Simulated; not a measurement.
# Eu5P8, a composed functional: a self-consistent calculation at fixed positions

Program: an electronic-structure code (development build), plane waves with its own PAW datasets. The cell is a crystal's, with a point defect. It was generated, and needn't be a real material.

## Input

Lengths are in Å, energies in eV and positions fractional. Keys for the starting density, mixing and convergence are left out.

```yaml
crystal:
  lattice:
    - [-7.190112, -0.085603, 2.965897]
    - [0.006124, -0.023461, 5.946789]
    - [0.092892, 8.816545, 2.938466]
  atoms:
    - { symbol: Eu, position: [0.495925, 0.826775, 0.829727] }
    - { symbol: Eu, position: [0.996524, 0.898942, 0.663338] }
    - { symbol: Eu, position: [0.993599, 0.58808, 0.332761] }
    - { symbol: P, position: [0.832826, 0.841586, 0.999942] }
    - { symbol: P, position: [0.165283, 0.672022, 0.006385] }
    - { symbol: P, position: [0.663747, 0.914559, 0.497328] }
    - { symbol: P, position: [0.339867, 0.101022, 0.500526] }
    - { symbol: P, position: [0.321847, 0.423184, 0.840979] }
    - { symbol: P, position: [0.67662, 0.592311, 0.159302] }
    - { symbol: P, position: [0.169162, 0.00416, 0.350901] }
    - { symbol: P, position: [0.816972, 0.513422, 0.654189] }
    - { symbol: Eu, position: [0.004557, 0.249731, 0.005005] }
    - { symbol: Eu, position: [0.497152, 0.505679, 0.500644] }
kpoints:
  mp_grid: { grid: [3, 4, 2], shift: [0.0, 0.0, 0.5] }
magnetization:
  spin_polarized: false
scf:
  occupations: { method: fermi_dirac }
  lower_state_search: "off"
hamiltonian:
  pseudopotentials: { kind: paw }
  xc:
    exchange: { pbe: { weight: 1.0, kappa: 1.062, mu: 0.2662 } }
    correlation: pbe
basis:
  ecutwfc: 420
```

## Result

- Free energy: -50238.9274 eV per cell, -3864.5329 eV per atom (its zero depends on the PAW datasets)
- Energy extrapolated to zero smearing: -50237.6701 eV per cell
- Valence electrons: 125
- k-points at the start of the run: 12
- Spin: not polarised

Electrons near each atom are the smooth valence density's integral over a sphere (radii in Å: Eu 1.40, P 1.39). The spheres may overlap, only waves up to 11 Å⁻¹ are summed, and the values aren't ionic charges.

| Atom | Electrons |
|---|---|
| Eu 1 | 14.65 |
| Eu 2 | 14.66 |
| Eu 3 | 14.66 |
| P 4 | 4.46 |
| P 5 | 4.44 |
| P 6 | 4.55 |
| P 7 | 4.51 |
| P 8 | 4.37 |
| P 9 | 4.34 |
| P 10 | 4.41 |
| P 11 | 4.49 |
| Eu 12 | 14.64 |
| Eu 13 | 14.66 |

Long-wave Fourier components of the smooth valence density, as its integral over the cell times exp(-iG·r), in electrons:

| h k l | d, Å | Re | Im |
|---|---|---|---|
| 0 0 1 | 8.827 | -8.64 | 12.8 |
| 1 0 0 | 7.192 | 14.7 | 0.07 |
| 1 0 -1 | 5.632 | 10.1 | 12.3 |
| 1 0 1 | 5.521 | 11.5 | -13.7 |
| 1 1 0 | 5.266 | -0.86 | -10.7 |
| 0 1 1 | 5.252 | -1.40 | 9.16 |
| 0 1 0 | 5.250 | -7.91 | 20.5 |
| 1 1 1 | 5.221 | -7.11 | -5.31 |
| 0 0 2 | 4.413 | 13.8 | 9.12 |
| 1 1 -1 | 4.045 | -12.4 | -26.3 |
| 0 1 2 | 4.019 | -12.5 | -26.0 |
| 0 1 -1 | 4.017 | 15.3 | -25.8 |
| 1 1 2 | 3.985 | 15.3 | -24.7 |
| 1 0 -2 | 3.796 | -13.5 | 9.54 |

This state isn't known to be the ground state.
